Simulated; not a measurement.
# BaNbO3, r2SCAN with spin-orbit coupling: a self-consistent calculation at fixed positions

Program: an electronic-structure code (development build), plane waves with its own PAW datasets. The cell is a known structure type with other elements put in, at an estimated volume. It was generated, and needn't be a real material.

## Input

Lengths are in Å, energies in eV and positions fractional. Keys for the starting density, mixing and convergence are left out.

```yaml
crystal:
  lattice:
    - [4.084376, 0.0, 0.0]
    - [0.0, 4.026304, 0.0]
    - [-0.007161, 0.0, 4.055118]
  atoms:
    - { symbol: Ba, position: [0.9, 0.0, 0.8983] }
    - { symbol: Nb, position: [0.416, 0.5, 0.3803], spin: 1, spin_axis: [1.0, 0.0, 0.0] }
    - { symbol: O, position: [0.3733, 0.0, 0.393] }
    - { symbol: O, position: [0.3821, 0.5, 0.896] }
    - { symbol: O, position: [0.8769, 0.5, 0.397] }
kpoints:
  mp_grid: { grid: [5, 5, 5], shift: [0.0, 0.0, 0.0] }
magnetization:
  noncollinear: true
  spin_orbit: true
scf:
  occupations: { method: fermi_dirac }
hamiltonian:
  pseudopotentials: { kind: paw_fr }
  xc: r2scan
basis:
  ecutwfc: 500
```

## Result

- Free energy: -12222.3916 eV per cell, -2444.4783 eV per atom (its zero depends on the PAW datasets)
- Energy extrapolated to zero smearing: -12222.3603 eV per cell
- Valence electrons: 41
- k-points at the start of the run: 65
- Spin: spinor wavefunctions
- Total spin moment of the cell: about (0.1, 0.0, 0.0) μB

Electrons near each atom are the smooth valence density's integral over a sphere (radii in Å: Ba 1.40, Nb 1.40, O 0.95). The spheres may overlap, only waves up to 11 Å⁻¹ are summed, and the values aren't ionic charges. The spin moments are the program's own, under a smooth weight round each atom that overlaps its neighbours', so an atom can show some of a neighbour's spin and they needn't add up to the total.

| Atom | Electrons | Spin moment (x, y, z), μB |
|---|---|---|
| Ba 1 | 7.43 | 0.00, 0.00, 0.00 |
| Nb 2 | 12.07 | 0.08, 0.00, 0.00 |
| O 3 | 5.80 | 0.01, 0.00, 0.00 |
| O 4 | 5.80 | 0.01, 0.00, 0.00 |
| O 5 | 5.82 | 0.02, 0.00, 0.00 |

Long-wave Fourier components of the smooth valence density, as the integral over the cell of the density times exp(-iG·r), in electrons:

| h k l | d, Å | Re | Im |
|---|---|---|---|
| 1 0 0 | 4.084 | -7.01 | -4.88 |
| 0 0 1 | 4.055 | -6.17 | -5.99 |
| 0 1 0 | 4.026 | -8.57 | 0.00 |
| 1 0 -1 | 2.880 | 5.01 | -1.88 |
| 1 0 1 | 2.875 | 1.80 | 4.82 |
| 1 1 0 | 2.867 | 5.08 | 1.79 |
| 1 -1 0 | 2.867 | 5.08 | 1.79 |
| 0 1 1 | 2.857 | 3.70 | 3.43 |
| 0 1 -1 | 2.857 | 3.70 | -3.43 |
| 1 1 -1 | 2.343 | 8.15 | 2.35 |
| 1 -1 -1 | 2.343 | 8.15 | 2.35 |
| 1 1 1 | 2.340 | 0.72 | 8.09 |
| 1 -1 1 | 2.340 | 0.72 | 8.09 |
| 2 0 0 | 2.042 | 2.51 | 13.8 |

This state isn't known to be the ground state.
